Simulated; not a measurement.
# In2B2O6, Hartree-Fock: a self-consistent calculation at fixed positions

Program: an electronic-structure code (development build), plane waves with its own PAW datasets. The cell is a known structure type with other elements put in, at an estimated volume. It was generated, and needn't be a real material.

## Input

Lengths are in Å, energies in eV and positions fractional. Keys for the starting density, mixing and convergence are left out.

```yaml
crystal:
  lattice:
    - [4.849482, 0.0, 0.0]
    - [-2.424741, 4.199781, 0.0]
    - [-2.424741, 1.399927, 4.977536]
  atoms:
    - { symbol: In, position: [0.0, 0.0, 0.0] }
    - { symbol: In, position: [0.5, 0.5, 0.5] }
    - { symbol: B, position: [0.25, 0.75, 0.75] }
    - { symbol: B, position: [0.75, 0.25, 0.25] }
    - { symbol: O, position: [0.94064, 0.75, 0.75] }
    - { symbol: O, position: [0.25, 0.44064, 0.75] }
    - { symbol: O, position: [0.55936, 0.05936, 0.75] }
    - { symbol: O, position: [0.05936, 0.25, 0.25] }
    - { symbol: O, position: [0.75, 0.55936, 0.25] }
    - { symbol: O, position: [0.44064, 0.94064, 0.25] }
kpoints:
  mp_grid: { grid: [3, 3, 2], shift: [0, 0, 0] }
magnetization:
  spin_polarized: false
scf:
  occupations: { method: cold, width: 0.1929 }
hamiltonian:
  pseudopotentials: { kind: paw }
  xc: hf
basis:
  ecutwfc: 420
```

## Result

The hybrid ran on the mesh above. Its free energy and density were then corrected to a 5×5×4 mesh, by adding the change that a PBE run showed between the two meshes.

- Free energy: -14745.5757 eV per cell, -1474.5576 eV per atom (its zero depends on the PAW datasets)
- Valence electrons: 68
- k-points at the start of the run: 8
- Spin: not polarised

Electrons near each atom are the smooth valence density's integral over a sphere (radii in Å: In 1.40, B 1.15, O 0.95). The spheres may overlap, only waves up to 11 Å⁻¹ are summed, and the values aren't ionic charges.

| Atom | Electrons |
|---|---|
| In 1 | 11.77 |
| In 2 | 11.77 |
| B 3 | 3.88 |
| B 4 | 3.88 |
| O 5 | 5.97 |
| O 6 | 5.97 |
| O 7 | 5.97 |
| O 8 | 5.97 |
| O 9 | 5.97 |
| O 10 | 5.97 |

Long-wave Fourier components of the smooth valence density, as its integral over the cell times exp(-iG·r), in electrons:

| h k l | d, Å | Re | Im |
|---|---|---|---|
| 1 0 -1 | 3.660 | 11.7 | 0.00 |
| 1 -1 0 | 3.660 | 11.7 | 0.00 |
| 0 1 1 | 3.660 | 11.7 | 0.00 |
| 0 1 -1 | 2.790 | 18.3 | 0.00 |
| 1 0 1 | 2.790 | 18.3 | 0.00 |
| 1 -1 -2 | 2.790 | 18.3 | 0.00 |
| 0 0 2 | 2.489 | -12.8 | 0.00 |
| 2 -1 -1 | 2.425 | 2.19 | 0.00 |
| 1 1 0 | 2.425 | 2.19 | 0.00 |
| 1 -2 -1 | 2.425 | 2.19 | 0.00 |
| 2 -1 0 | 2.180 | 17.7 | 0.00 |
| 1 -2 0 | 2.180 | -17.7 | 0.00 |
| 2 -1 -2 | 2.180 | -17.7 | 0.00 |
| 1 1 1 | 2.180 | -17.7 | 0.00 |

This state isn't known to be the ground state.
